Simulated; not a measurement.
# NaZn2Rh, PBE0: a self-consistent calculation at fixed positions

Program: an electronic-structure code (development build), plane waves with its own PAW datasets. The cell is a known structure type with other elements put in, at an estimated volume. It was generated, and needn't be a real material.

## Input

Lengths are in Å, energies in eV and positions fractional. Keys for the starting density, mixing and convergence are left out.

```yaml
crystal:
  lattice:
    - [3.41712, 0.0, 0.0]
    - [-1.70856, 2.959316, 0.0]
    - [0.0, -1.972873, 5.710643]
  atoms:
    - { symbol: Na, position: [0.0, 0.0, 0.0] }
    - { symbol: Zn, position: [0.234, 0.468, 0.702] }
    - { symbol: Zn, position: [0.766, 0.532, 0.298] }
    - { symbol: Rh, position: [0.5, 0.0, 0.5] }
kpoints:
  mp_grid: { grid: [4, 5, 2], shift: [0, 0, 0] }
magnetization:
  spin_polarized: false
scf:
  occupations: { method: fermi_dirac, width: 0.0884 }
hamiltonian:
  pseudopotentials: { kind: paw }
  xc: pbe0
basis:
  ecutwfc: 420
```

## Result

The hybrid ran on the mesh above. Its free energy and density were then corrected to a 6×6×3 mesh, by adding the change that a PBE run showed between the two meshes.

- Free energy: -14527.0804 eV per cell, -3631.7701 eV per atom (its zero depends on the PAW datasets)
- Valence electrons: 50
- k-points at the start of the run: 22
- Spin: not polarised

Electrons near each atom are the smooth valence density's integral over a sphere (radii in Å: Na 1.40, Zn 1.40, Rh 1.40). The spheres may overlap, only waves up to 11 Å⁻¹ are summed, and the values aren't ionic charges.

| Atom | Electrons |
|---|---|
| Na 1 | 8.65 |
| Zn 2 | 11.81 |
| Zn 3 | 11.81 |
| Rh 4 | 16.82 |

Long-wave Fourier components of the smooth valence density, as its integral over the cell times exp(-iG·r), in electrons:

| h k l | d, Å | Re | Im |
|---|---|---|---|
| 0 0 1 | 5.711 | -13.2 | 0.00 |
| 0 1 -1 | 2.916 | -2.31 | 0.00 |
| 1 0 0 | 2.916 | -2.31 | 0.00 |
| 1 -1 0 | 2.916 | -2.31 | 0.00 |
| 0 0 2 | 2.855 | 3.18 | 0.00 |
| 0 1 0 | 2.797 | 0.72 | 0.00 |
| 1 0 -1 | 2.797 | 0.72 | 0.00 |
| 1 -1 1 | 2.797 | 0.72 | 0.00 |
| 0 1 -2 | 2.435 | 28.4 | 0.00 |
| 1 0 1 | 2.435 | 28.4 | 0.00 |
| 1 -1 -1 | 2.435 | 28.4 | 0.00 |
| 0 1 1 | 2.240 | 4.65 | 0.00 |
| 1 0 -2 | 2.240 | 4.65 | 0.00 |
| 1 -1 2 | 2.240 | 4.63 | 0.00 |

This state isn't known to be the ground state.
